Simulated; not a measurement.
# InMn, r2SCAN: a self-consistent calculation at fixed positions

Program: an electronic-structure code (development build), plane waves with its own PAW datasets. The cell is a known structure type with other elements put in, then strained and with its atoms displaced. It was generated, and needn't be a real material.

## Input

Lengths are in Å, energies in eV and positions fractional. Keys for the starting density, mixing and convergence are left out.

```yaml
crystal:
  lattice:
    - [3.313821, 0.05429, -0.037095]
    - [0.05429, 3.339456, 0.085877]
    - [-0.037377, 0.08653, 3.376262]
  atoms:
    - { symbol: In, position: [0.966994, 0.023949, 0.974352] }
    - { symbol: Mn, position: [0.503937, 0.491676, 0.523974] }
kpoints:
  mp_grid: { grid: [5, 5, 5], shift: [0.5, 0.0, 0.5] }
magnetization:
  spin_polarized: false
scf:
  occupations: { method: fermi_dirac }
  lower_state_search: "off"
hamiltonian:
  pseudopotentials: { kind: paw }
  xc: r2scan
basis:
  ecutwfc: 500
```

## Result

- Free energy: -9513.5690 eV per cell, -4756.7845 eV per atom (its zero depends on the PAW datasets)
- Energy extrapolated to zero smearing: -9513.4736 eV per cell
- Valence electrons: 28
- k-points at the start of the run: 63
- Spin: not polarised

Electrons near each atom are the smooth valence density's integral over a sphere (radii in Å: In 1.40, Mn 1.40). The spheres may overlap, only waves up to 11 Å⁻¹ are summed, and the values aren't ionic charges.

| Atom | Electrons |
|---|---|
| In 1 | 11.52 |
| Mn 2 | 14.21 |

Long-wave Fourier components of the smooth valence density, as its integral over the cell times exp(-iG·r), in electrons:

| h k l | d, Å | Re | Im |
|---|---|---|---|
| 0 0 1 | 3.372 | -2.79 | 3.04 |
| 0 1 0 | 3.335 | -2.90 | -1.84 |
| 1 0 0 | 3.312 | -2.99 | 1.99 |
| 0 1 1 | 2.435 | 15.0 | -0.82 |
| 1 0 -1 | 2.391 | 14.7 | 1.39 |
| 1 1 0 | 2.390 | 14.8 | 0.58 |
| 1 0 1 | 2.336 | 13.9 | 0.58 |
| 0 1 -1 | 2.312 | 13.8 | -0.03 |
| 1 -1 0 | 2.312 | 13.9 | 1.34 |
| 1 1 1 | 1.969 | -2.81 | 1.92 |
| 1 -1 -1 | 1.955 | -2.82 | 0.37 |
| 1 1 -1 | 1.932 | -2.65 | -1.76 |
| 1 -1 1 | 1.862 | -3.07 | 3.68 |
| 0 0 2 | 1.686 | 9.37 | -0.70 |

This state isn't known to be the ground state.
